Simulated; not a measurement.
# Ni2C2F6, PBE: a self-consistent calculation at fixed positions

Program: an electronic-structure code (development build), plane waves with its own PAW datasets. The cell is a known structure type with other elements put in, then strained and with its atoms displaced. It was generated, and needn't be a real material.

## Input

Lengths are in Å, energies in eV and positions fractional. Keys for the starting density, mixing and convergence are left out.

```yaml
crystal:
  lattice:
    - [4.897144, 5.2e-05, -0.005384]
    - [-2.448527, 4.250142, 0.015922]
    - [-2.454291, 1.432964, 5.23234]
  atoms:
    - { symbol: Ni, position: [0.973303, 0.966288, 0.008998] }
    - { symbol: Ni, position: [0.484221, 0.50247, 0.494997] }
    - { symbol: C, position: [0.281771, 0.784241, 0.765805] }
    - { symbol: C, position: [0.737086, 0.248332, 0.261048] }
    - { symbol: F, position: [0.991315, 0.463489, 0.766015] }
    - { symbol: F, position: [0.573372, 0.781633, 0.749764] }
    - { symbol: F, position: [0.269949, 0.032847, 0.767414] }
    - { symbol: F, position: [0.040459, 0.510847, 0.243816] }
    - { symbol: F, position: [0.449667, 0.23933, 0.230152] }
    - { symbol: F, position: [0.721847, 0.891514, 0.26263] }
kpoints:
  mp_grid: { grid: [5, 5, 4], shift: [0.5, 0.5, 0.0] }
magnetization:
  spin_polarized: false
scf:
  occupations: { method: fermi_dirac }
  lower_state_search: "off"
hamiltonian:
  pseudopotentials: { kind: paw }
  xc: pbe
basis:
  ecutwfc: 420
```

## Result

- Free energy: -17010.6995 eV per cell, -1701.0699 eV per atom (its zero depends on the PAW datasets)
- Energy extrapolated to zero smearing: -17010.5485 eV per cell
- Valence electrons: 86
- k-points at the start of the run: 51
- Spin: not polarised

Electrons near each atom are the smooth valence density's integral over a sphere (radii in Å: Ni 1.38, C 1.06, F 0.96). The spheres may overlap, only waves up to 11 Å⁻¹ are summed, and the values aren't ionic charges.

| Atom | Electrons |
|---|---|
| Ni 1 | 17.40 |
| Ni 2 | 17.39 |
| C 3 | 5.00 |
| C 4 | 4.61 |
| F 5 | 6.70 |
| F 6 | 6.75 |
| F 7 | 6.94 |
| F 8 | 6.80 |
| F 9 | 6.86 |
| F 10 | 6.69 |

Long-wave Fourier components of the smooth valence density, as its integral over the cell times exp(-iG·r), in electrons:

| h k l | d, Å | Re | Im |
|---|---|---|---|
| 0 0 1 | 5.225 | 1.86 | -1.53 |
| 1 -1 -1 | 4.101 | -0.42 | -0.35 |
| 1 0 0 | 4.097 | -1.90 | 0.86 |
| 0 1 0 | 4.096 | 0.60 | 4.95 |
| 0 1 1 | 3.746 | 19.1 | 4.18 |
| 1 0 -1 | 3.730 | 18.9 | 1.98 |
| 1 -1 0 | 3.724 | 19.1 | 2.51 |
| 1 -1 -2 | 2.886 | 36.1 | 1.42 |
| 1 0 1 | 2.881 | 35.2 | 2.04 |
| 0 1 -1 | 2.872 | 34.0 | 0.14 |
| 0 0 2 | 2.613 | -6.70 | 1.26 |
| 0 1 2 | 2.530 | -1.75 | 0.36 |
| 1 0 -2 | 2.520 | 0.97 | 1.78 |
| 1 -1 1 | 2.515 | -0.81 | -6.25 |

This state isn't known to be the ground state.
